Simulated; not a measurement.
# O9Re5, PBE: a self-consistent calculation at fixed positions

Program: an electronic-structure code (development build), plane waves with its own PAW datasets. The system is an isolated atom, molecule or cluster in a periodic box.

## Input

Lengths are in Å, energies in eV and positions fractional. Keys for the starting density, mixing and convergence are left out.

```yaml
crystal:
  lattice:
    - [17.359507, 0.0, 0.0]
    - [0.0, 14.055873, 0.0]
    - [0.0, 0.0, 17.522113]
  atoms:
    - { symbol: O, position: [0.479608685, 0.637931657, 0.504391678] }
    - { symbol: Re, position: [0.556725159, 0.541660747, 0.530572131], spin: 2 }
    - { symbol: O, position: [0.640853286, 0.45729892, 0.562218454] }
    - { symbol: O, position: [0.498326199, 0.441902809, 0.481512549] }
    - { symbol: O, position: [0.611918868, 0.571839581, 0.438054452] }
    - { symbol: O, position: [0.502204055, 0.528112754, 0.6275072] }
    - { symbol: Re, position: [0.439155502, 0.344187641, 0.43691277], spin: 2 }
    - { symbol: O, position: [0.359274538, 0.425275663, 0.401165107] }
    - { symbol: O, position: [0.608887161, 0.655812359, 0.575998327] }
    - { symbol: Re, position: [0.278686357, 0.501923697, 0.373131267], spin: 2 }
    - { symbol: Re, position: [0.721313643, 0.378556505, 0.595228535], spin: 2 }
    - { symbol: O, position: [0.332682527, 0.536208822, 0.276100129] }
    - { symbol: O, position: [0.500147513, 0.362190507, 0.337948661] }
    - { symbol: Re, position: [0.446528984, 0.495981575, 0.723899871], spin: 2 }
kpoints:
  mp_grid: { grid: [1, 1, 1], shift: [0.0, 0.0, 0.0] }
magnetization:
  spin_polarized: true
scf:
  occupations: { method: fermi_dirac }
hamiltonian:
  pseudopotentials: { kind: paw }
  xc: pbe
basis:
  ecutwfc: 420
```

## Result

- Free energy: -59411.4158 eV per cell, -4243.6726 eV per atom (its zero depends on the PAW datasets)
- Energy extrapolated to zero smearing: -59411.2691 eV per cell
- Valence electrons: 129
- k-points at the start of the run: 1
- Spin: collinear
- Total spin moment of the cell: about 3.8 μB

Electrons near each atom are the smooth valence density's integral over a sphere (radii in Å: O 0.95, Re 1.40). The spheres may overlap, only waves up to 11 Å⁻¹ are summed, and the values aren't ionic charges. The spin moments are the program's own, from other spheres that don't overlap.

| Atom | Electrons | Spin moment, μB |
|---|---|---|
| O 1 | 5.41 | -0.57 |
| Re 2 | 14.20 | 0.03 |
| O 3 | 5.71 | 0.13 |
| O 4 | 5.71 | 0.03 |
| O 5 | 5.44 | 0.28 |
| O 6 | 5.64 | -0.10 |
| Re 7 | 13.67 | 0.38 |
| O 8 | 5.75 | 0.01 |
| O 9 | 5.37 | -0.67 |
| Re 10 | 13.52 | 1.09 |
| Re 11 | 13.27 | 1.64 |
| O 12 | 5.38 | 0.27 |
| O 13 | 5.33 | 0.31 |
| Re 14 | 13.08 | -1.94 |

Long-wave Fourier components of the smooth valence density, as its integral over the cell times exp(-iG·r), in electrons:

| h k l | d, Å | Re | Im |
|---|---|---|---|
| 0 0 1 | 17.522 | -93.9 | 1.01 |
| 1 0 0 | 17.360 | -90.1 | -3.20 |
| 0 1 0 | 14.056 | -106 | -14.3 |
| 1 0 1 | 12.332 | 39.8 | -12.5 |
| 1 0 -1 | 12.332 | 92.0 | -1.49 |
| 0 1 1 | 10.964 | 69.6 | 8.53 |
| 0 1 -1 | 10.964 | 80.1 | 12.8 |
| 1 1 0 | 10.924 | 73.2 | 12.7 |
| 1 -1 0 | 10.924 | 73.2 | -0.49 |
| 1 1 1 | 9.270 | -19.7 | 14.6 |
| 1 1 -1 | 9.270 | -81.0 | -13.8 |
| 1 -1 1 | 9.270 | -41.3 | 10.5 |
| 1 -1 -1 | 9.270 | -65.4 | 6.33 |
| 0 0 2 | 8.761 | 30.4 | 4.04 |

A later search on this cell and these settings reached a state 6.2 meV per atom lower, so the state above isn't the ground state.
